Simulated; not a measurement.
# Tm2Ti4, PBE +U: a self-consistent calculation at fixed positions

Program: an electronic-structure code (development build), plane waves with its own PAW datasets. The cell is a known structure type with other elements put in, at an estimated volume. It was generated, and needn't be a real material.

## Input

Lengths are in Å, energies in eV and positions fractional. Keys for the starting density, mixing and convergence are left out.

```yaml
crystal:
  lattice:
    - [-2.23280307, 3.55001795, 3.77518703]
    - [4.46560615, 0.0, 0.0]
    - [2.23280307, 3.55001795, -3.77518703]
  atoms:
    - { symbol: Tm, position: [0.78, 0.53, 0.72], spin: 2.0 }
    - { symbol: Tm, position: [0.22, 0.47, 0.28], spin: -2.0 }
    - { symbol: Ti, position: [0.21, 0.166, 0.878], spin: 1.0 }
    - { symbol: Ti, position: [0.622, 0.166, 0.29], spin: -1.0 }
    - { symbol: Ti, position: [0.79, 0.834, 0.122], spin: 1.0 }
    - { symbol: Ti, position: [0.378, 0.834, 0.71], spin: -1.0 }
kpoints:
  mp_grid: { grid: [4, 5, 4], shift: [0.5, 0.0, 0.5] }
magnetization:
  spin_polarized: true
scf:
  occupations: { method: cold, width: 0.0111 }
hamiltonian:
  pseudopotentials: { kind: paw }
  xc: pbe
  hubbard:
    projectors: all-electron-ortho-atomic
    sites:
      - { species: Ti, l: d, u_eff: 3.7 }
      - { species: Tm, l: f, u_eff: 7.17 }
basis:
  ecutwfc: 420
```

## Result

- Free energy: -35803.8494 eV per cell, -5967.3082 eV per atom (its zero depends on the PAW datasets)
- Energy extrapolated to zero smearing: -35803.8495 eV per cell
- Valence electrons: 94
- k-points at the start of the run: 40
- Spin: collinear
- Total spin moment of the cell: about 0.0 μB

Electrons near each atom are the smooth valence density's integral over a sphere (radii in Å: Tm 1.40, Ti 1.40). The spheres may overlap, only waves up to 11 Å⁻¹ are summed, and the values aren't ionic charges. The spin moments are the program's own, from other spheres that don't overlap.

| Atom | Electrons | Spin moment, μB |
|---|---|---|
| Tm 1 | 20.85 | 2.04 |
| Tm 2 | 20.85 | -2.04 |
| Ti 3 | 11.08 | 1.53 |
| Ti 4 | 11.08 | -1.54 |
| Ti 5 | 11.08 | 1.54 |
| Ti 6 | 11.08 | -1.54 |

Long-wave Fourier components of the smooth valence density, as its integral over the cell times exp(-iG·r), in electrons:

| h k l | d, Å | Re | Im |
|---|---|---|---|
| 0 0 1 | 5.172 | 1.98 | 0.00 |
| 1 0 0 | 5.172 | -1.98 | 0.00 |
| 0 1 0 | 3.844 | -17.4 | 0.00 |
| 1 -1 -1 | 3.844 | -17.4 | 0.00 |
| 1 0 -1 | 3.775 | 15.8 | 0.00 |
| 1 0 1 | 3.550 | -5.89 | -0.01 |
| 0 1 -1 | 2.671 | 16.9 | 0.01 |
| 1 1 0 | 2.671 | -16.9 | 0.00 |
| 1 -1 -2 | 2.671 | 16.9 | 0.00 |
| 2 -1 -1 | 2.671 | -16.9 | 0.01 |
| 0 1 2 | 2.608 | 38.9 | 0.01 |
| 1 1 1 | 2.608 | 38.9 | 0.01 |
| 1 -1 1 | 2.608 | 38.9 | 0.01 |
| 2 -1 0 | 2.608 | 38.9 | 0.00 |

This state isn't known to be the ground state. An open f shell has many self-consistent states, and a run often ends in a higher one.
